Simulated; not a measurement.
# La2Co2O2As2, PBE with spin-orbit coupling: a self-consistent calculation at fixed positions

Program: an electronic-structure code (development build), plane waves with its own PAW datasets. The cell is a known structure type with other elements put in, at an estimated volume. It was generated, and needn't be a real material.

## Input

Lengths are in Å, energies in eV and positions fractional. Keys for the starting density, mixing and convergence are left out.

```yaml
crystal:
  lattice:
    - [4.081187, 0.0, 0.0]
    - [0.0, 4.081187, 0.0]
    - [0.0, 0.0, 8.170241]
  atoms:
    - { symbol: La, position: [0.25, 0.25, 0.1531] }
    - { symbol: La, position: [0.75, 0.75, 0.8469] }
    - { symbol: Co, position: [0.75, 0.25, 0.5], spin: 3, spin_axis: [1.0, 0.0, 0.0] }
    - { symbol: Co, position: [0.25, 0.75, 0.5], spin: 3, spin_axis: [1.0, 0.0, 0.0] }
    - { symbol: O, position: [0.75, 0.25, 0.0] }
    - { symbol: O, position: [0.25, 0.75, 0.0] }
    - { symbol: As, position: [0.25, 0.25, 0.626] }
    - { symbol: As, position: [0.75, 0.75, 0.374] }
kpoints:
  mp_grid: { grid: [5, 5, 3], shift: [0.5, 0.5, 0.5] }
magnetization:
  noncollinear: true
  spin_orbit: true
scf:
  occupations: { method: fermi_dirac }
hamiltonian:
  pseudopotentials: { kind: paw_fr }
  xc: pbe
basis:
  ecutwfc: 420
```

## Result

- Free energy: -33620.7322 eV per cell, -4202.5915 eV per atom (its zero depends on the PAW datasets)
- Energy extrapolated to zero smearing: -33620.6821 eV per cell
- Valence electrons: 98
- k-points at the start of the run: 18
- Spin: spinor wavefunctions
- Total spin moment of the cell: about (1.1, 0.0, 0.0) μB

Electrons near each atom are the smooth valence density's integral over a sphere (radii in Å: La 1.40, Co 1.39, O 0.95, As 1.40). The spheres may overlap, only waves up to 11 Å⁻¹ are summed, and the values aren't ionic charges. The spin moments are the program's own, under a smooth weight round each atom that overlaps its neighbours', so an atom can show some of a neighbour's spin and they needn't add up to the total.

| Atom | Electrons | Spin moment (x, y, z), μB |
|---|---|---|
| La 1 | 8.27 | 0.00, 0.00, 0.00 |
| La 2 | 8.27 | 0.00, 0.00, 0.00 |
| Co 3 | 17.08 | 0.55, 0.00, 0.00 |
| Co 4 | 17.08 | 0.55, 0.00, 0.00 |
| O 5 | 5.70 | 0.00, 0.00, 0.00 |
| O 6 | 5.70 | 0.00, 0.00, 0.00 |
| As 7 | 14.44 | 0.02, 0.00, 0.00 |
| As 8 | 14.44 | 0.02, 0.00, 0.00 |

Long-wave Fourier components of the smooth valence density, as its integral over the cell times exp(-iG·r), in electrons:

| h k l | d, Å | Re | Im |
|---|---|---|---|
| 0 0 1 | 8.170 | -29.9 | 0.00 |
| 0 0 2 | 4.085 | 34.6 | 0.00 |
| 0 1 1 | 3.651 | 7.24 | 0.00 |
| 0 1 -1 | 3.651 | -7.24 | 0.00 |
| 1 0 1 | 3.651 | 7.24 | 0.00 |
| 1 0 -1 | 3.651 | -7.24 | 0.00 |
| 0 1 2 | 2.887 | -26.7 | 0.00 |
| 0 1 -2 | 2.887 | 26.7 | 0.00 |
| 1 0 2 | 2.887 | -26.7 | 0.00 |
| 1 0 -2 | 2.887 | 26.7 | 0.00 |
| 1 1 0 | 2.886 | 6.49 | 0.00 |
| 1 -1 0 | 2.886 | -6.49 | 0.00 |
| 0 0 3 | 2.723 | -8.27 | 0.00 |
| 1 1 1 | 2.721 | -6.13 | 0.00 |

This state isn't known to be the ground state.
